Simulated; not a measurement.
# PbCrO3, a composed functional: a self-consistent calculation at fixed positions

Program: an electronic-structure code (development build), plane waves with its own PAW datasets. The cell is a known structure type with other elements put in, at an estimated volume. It was generated, and needn't be a real material.

## Input

Lengths are in Å, energies in eV and positions fractional. Keys for the starting density, mixing and convergence are left out.

```yaml
crystal:
  lattice:
    - [3.84223661, 0.0, 0.0]
    - [0.0, 3.84223661, 0.0]
    - [0.0, 0.0, 4.72392166]
  atoms:
    - { symbol: Pb, position: [0.0, 0.0, 0.0] }
    - { symbol: Cr, position: [0.5, 0.5, 0.5668], spin: 3.0 }
    - { symbol: O, position: [0.5, 0.5, 0.2102] }
    - { symbol: O, position: [0.5, 0.0, 0.6889] }
    - { symbol: O, position: [0.0, 0.5, 0.6889] }
kpoints:
  mp_grid: { grid: [5, 5, 4], shift: [0, 0, 0] }
magnetization:
  spin_polarized: true
scf:
  occupations: { method: fermi_dirac }
hamiltonian:
  pseudopotentials: { kind: paw }
  xc: { exchange: pbesol, correlation: pbesol, exx: { coeff: 0.218 } }
basis:
  ecutwfc: 420
```

## Result

- Free energy: -16834.4357 eV per cell, -3366.8871 eV per atom (its zero depends on the PAW datasets)
- Energy extrapolated to zero smearing: -16834.4356 eV per cell
- Valence electrons: 46
- k-points at the start of the run: 18
- Spin: collinear
- Total spin moment of the cell: about 2.0 μB

Electrons near each atom are the smooth valence density's integral over a sphere (radii in Å: Pb 1.40, Cr 1.40, O 0.95). The spheres may overlap, only waves up to 11 Å⁻¹ are summed, and the values aren't ionic charges. The spin moments are the program's own, from other spheres that don't overlap.

| Atom | Electrons | Spin moment, μB |
|---|---|---|
| Pb 1 | 11.86 | 0.00 |
| Cr 2 | 14.27 | 1.61 |
| O 3 | 5.65 | -0.09 |
| O 4 | 5.68 | -0.02 |
| O 5 | 5.68 | -0.02 |

Long-wave Fourier components of the smooth valence density, as the integral over the cell of the density times exp(-iG·r), in electrons:

| h k l | d, Å | Re | Im |
|---|---|---|---|
| 0 0 1 | 4.724 | -2.78 | 9.38 |
| 0 1 0 | 3.842 | -6.29 | 0.00 |
| 1 0 0 | 3.842 | -6.29 | 0.00 |
| 0 1 1 | 2.981 | 14.7 | 0.59 |
| 0 1 -1 | 2.981 | 14.7 | -0.59 |
| 1 0 1 | 2.981 | 14.7 | 0.59 |
| 1 0 -1 | 2.981 | 14.7 | -0.59 |
| 1 1 0 | 2.717 | 10.9 | 0.00 |
| 1 -1 0 | 2.717 | 11.1 | 0.00 |
| 0 0 2 | 2.362 | 2.19 | -12.7 |
| 1 1 1 | 2.355 | 2.22 | -7.32 |
| 1 1 -1 | 2.355 | 2.22 | 7.32 |
| 1 -1 1 | 2.355 | 2.21 | -7.35 |
| 1 -1 -1 | 2.355 | 2.21 | 7.35 |

This state isn't known to be the ground state. A hybrid can settle in a wrong state on a partly filled d or f shell, so these values are doubtful.
